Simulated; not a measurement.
# O5CuSbBa2, PBEsol +U: a self-consistent calculation at fixed positions

Program: an electronic-structure code (development build), plane waves with its own PAW datasets. The cell is a known structure type with other elements put in, at an estimated volume. It was generated, and needn't be a real material.

## Input

Lengths are in Å, energies in eV and positions fractional. Keys for the starting density, mixing and convergence are left out.

```yaml
crystal:
  lattice:
    - [3.85901746, 0.0, 0.0]
    - [0.0, 3.85901746, 0.0]
    - [0.0, 0.0, 9.56234556]
  atoms:
    - { symbol: O, position: [0.5, 0.5, 0.0] }
    - { symbol: Cu, position: [0.0, 0.0, 0.5] }
    - { symbol: O, position: [0.5, 0.0, 0.5] }
    - { symbol: O, position: [0.0, 0.5, 0.5] }
    - { symbol: Sb, position: [0.0, 0.0, 0.0] }
    - { symbol: O, position: [0.0, 0.0, 0.3] }
    - { symbol: O, position: [0.0, 0.0, 0.7] }
    - { symbol: Ba, position: [0.5, 0.5, 0.308] }
    - { symbol: Ba, position: [0.5, 0.5, 0.692] }
kpoints:
  mp_grid: { grid: [5, 5, 2], shift: [0.5, 0.5, 0.0] }
magnetization:
  spin_polarized: false
scf:
  occupations: { method: fermi_dirac, width: 0.0393 }
  lower_state_search: "off"
hamiltonian:
  pseudopotentials: { kind: paw }
  xc: pbesol
  hubbard:
    projectors: all-electron-ortho-atomic
    sites: [{ species: Cu, l: d, u: 7.66, j: 0.86 }]
basis:
  ecutwfc: 420
```

## Result

- Free energy: -27523.9720 eV per cell, -3058.2191 eV per atom (its zero depends on the PAW datasets)
- Energy extrapolated to zero smearing: -27523.9604 eV per cell
- Valence electrons: 84
- k-points at the start of the run: 12
- Spin: not polarised

Electrons near each atom are the smooth valence density's integral over a sphere (radii in Å: O 0.95, Cu 1.40, Sb 1.40, Ba 1.40). The spheres may overlap, only waves up to 11 Å⁻¹ are summed, and the values aren't ionic charges.

| Atom | Electrons |
|---|---|
| O 1 | 5.39 |
| Cu 2 | 19.85 |
| O 3 | 5.62 |
| O 4 | 5.62 |
| Sb 5 | 12.59 |
| O 6 | 5.53 |
| O 7 | 5.53 |
| Ba 8 | 7.45 |
| Ba 9 | 7.45 |

Eigenvalues of the Hubbard occupation matrices (for one spin):

- Cu 2 3d: 0.82 0.83 1.00 1.00 1.00

Long-wave Fourier components of the smooth valence density, as its integral over the cell times exp(-iG·r), in electrons:

| h k l | d, Å | Re | Im |
|---|---|---|---|
| 0 0 1 | 9.562 | -20.3 | 0.00 |
| 0 0 2 | 4.781 | 26.3 | 0.00 |
| 0 1 0 | 3.859 | 21.1 | 0.00 |
| 1 0 0 | 3.859 | 21.1 | 0.00 |
| 0 1 1 | 3.579 | -10.2 | 0.00 |
| 0 1 -1 | 3.579 | -10.2 | 0.00 |
| 1 0 1 | 3.579 | -10.2 | 0.00 |
| 1 0 -1 | 3.579 | -10.2 | 0.00 |
| 0 0 3 | 3.187 | 4.18 | 0.00 |
| 0 1 2 | 3.003 | 16.6 | 0.00 |
| 0 1 -2 | 3.003 | 16.6 | 0.00 |
| 1 0 2 | 3.003 | 16.6 | 0.00 |
| 1 0 -2 | 3.003 | 16.6 | 0.00 |
| 1 1 0 | 2.729 | 31.7 | 0.00 |

This state isn't known to be the ground state.
